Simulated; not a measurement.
# Sn2S2Ni3, r2SCAN: a self-consistent calculation at fixed positions

Program: an electronic-structure code (development build), plane waves with its own PAW datasets. The cell is strained, with displaced atoms. It was generated, and needn't be a real material.

## Input

Lengths are in Å, energies in eV and positions fractional. Keys for the starting density, mixing and convergence are left out.

```yaml
crystal:
  lattice:
    - [5.329727, 0.013825, -0.000951]
    - [2.621953, 4.642641, 0.001412]
    - [2.613079, 1.532434, 4.380848]
  atoms:
    - { symbol: Sn, position: [0.527229, 0.503952, 0.474511] }
    - { symbol: S, position: [0.182254, 0.188823, 0.209886] }
    - { symbol: S, position: [0.779205, 0.745186, 0.80978] }
    - { symbol: Sn, position: [0.007258, 0.986448, 0.988134] }
    - { symbol: Ni, position: [0.002344, 0.488695, 0.506679] }
    - { symbol: Ni, position: [0.520762, 0.98559, 0.502121] }
    - { symbol: Ni, position: [0.46613, 0.484793, 0.026052] }
kpoints:
  mp_grid: { grid: [4, 4, 4], shift: [0.0, 0.0, 0.5] }
magnetization:
  spin_polarized: true
scf:
  occupations: { method: fermi_dirac }
hamiltonian:
  pseudopotentials: { kind: paw }
  xc: r2scan
basis:
  ecutwfc: 500
```

## Result

- Free energy: -31426.8281 eV per cell, -4489.5469 eV per atom (its zero depends on the PAW datasets)
- Energy extrapolated to zero smearing: -31426.7776 eV per cell
- Valence electrons: 94
- k-points at the start of the run: 32
- Spin: collinear, with every site's spin moment under 0.01 μB

Electrons near each atom are the smooth valence density's integral over a sphere (radii in Å: Sn 1.40, S 1.32, Ni 1.38). The spheres may overlap, only waves up to 11 Å⁻¹ are summed, and the values aren't ionic charges.

| Atom | Electrons |
|---|---|
| Sn 1 | 12.28 |
| S 2 | 5.47 |
| S 3 | 5.67 |
| Sn 4 | 12.35 |
| Ni 5 | 18.07 |
| Ni 6 | 17.97 |
| Ni 7 | 18.04 |

Long-wave Fourier components of the smooth valence density, as the integral over the cell of the density times exp(-iG·r), in electrons:

| h k l | d, Å | Re | Im |
|---|---|---|---|
| 0 0 1 | 4.381 | -13.2 | -2.71 |
| 1 0 0 | 4.378 | -12.6 | 0.09 |
| 0 1 0 | 4.377 | -14.2 | 0.26 |
| 1 1 1 | 4.335 | 41.0 | 1.67 |
| 1 1 0 | 3.789 | -2.52 | 0.81 |
| 0 1 1 | 3.781 | -2.02 | 2.21 |
| 1 0 1 | 3.777 | -1.59 | -2.23 |
| 1 0 -1 | 2.687 | 6.24 | -9.14 |
| 0 1 -1 | 2.686 | 6.03 | -3.36 |
| 1 -1 0 | 2.681 | 6.00 | 3.08 |
| 1 2 1 | 2.666 | 3.98 | -1.53 |
| 2 1 1 | 2.665 | 4.27 | -2.37 |
| 1 1 2 | 2.663 | 3.33 | 3.63 |
| 1 1 -1 | 2.292 | 34.3 | 8.36 |

This state isn't known to be the ground state.
